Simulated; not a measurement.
# TlS2Mo, r2SCAN: a self-consistent calculation at fixed positions

Program: an electronic-structure code (development build), plane waves with its own PAW datasets. The cell is a known structure type with other elements put in, then strained and with its atoms displaced. It was generated, and needn't be a real material.

## Input

Lengths are in Å, energies in eV and positions fractional. Keys for the starting density, mixing and convergence are left out.

```yaml
crystal:
  lattice:
    - [3.513891, 0.041947, -0.024536]
    - [-1.720618, 3.010076, -0.026524]
    - [-1.795509, 0.896865, 7.413871]
  atoms:
    - { symbol: Tl, position: [0.151993, 0.827162, 0.502899] }
    - { symbol: S, position: [0.446414, 0.60947, 0.188646] }
    - { symbol: Mo, position: [0.034901, 0.004657, 0.980189] }
    - { symbol: S, position: [0.580435, 0.358944, 0.83749] }
kpoints:
  mp_grid: { grid: [6, 6, 3], shift: [0.0, 0.0, 0.0] }
magnetization:
  spin_polarized: false
scf:
  occupations: { method: gaussian, width: 0.011 }
  lower_state_search: "off"
hamiltonian:
  pseudopotentials: { kind: paw }
  xc: r2scan
basis:
  ecutwfc: 500
```

## Result

- Free energy: -18238.9176 eV per cell, -4559.7294 eV per atom (its zero depends on the PAW datasets)
- Energy extrapolated to zero smearing: -18238.9175 eV per cell
- Valence electrons: 39
- k-points at the start of the run: 56
- Spin: not polarised

Electrons near each atom are the smooth valence density's integral over a sphere (radii in Å: Tl 1.40, S 1.32, Mo 1.40). The spheres may overlap, only waves up to 11 Å⁻¹ are summed, and the values aren't ionic charges.

| Atom | Electrons |
|---|---|
| Tl 1 | 11.22 |
| S 2 | 5.42 |
| Mo 3 | 12.97 |
| S 4 | 5.86 |

Long-wave Fourier components of the smooth valence density, as its integral over the cell times exp(-iG·r), in electrons:

| h k l | d, Å | Re | Im |
|---|---|---|---|
| 0 0 1 | 7.412 | 5.65 | 1.36 |
| 0 0 2 | 3.706 | 13.1 | 2.65 |
| 1 0 0 | 3.032 | 6.75 | -7.02 |
| 0 1 0 | 3.012 | 7.24 | 5.52 |
| 1 -1 -1 | 2.981 | 6.79 | 4.12 |
| 1 0 -1 | 2.979 | 2.87 | 2.94 |
| 0 1 1 | 2.905 | 5.75 | -5.12 |
| 1 -1 0 | 2.905 | 6.05 | -7.70 |
| 0 1 -1 | 2.689 | 0.00 | -7.31 |
| 1 0 1 | 2.661 | 0.12 | 4.88 |
| 1 -1 -2 | 2.645 | -0.43 | -8.29 |
| 1 0 -2 | 2.556 | 12.4 | -7.19 |
| 1 -1 1 | 2.493 | 12.2 | 3.54 |
| 0 1 2 | 2.475 | 12.1 | 5.84 |

This state isn't known to be the ground state.
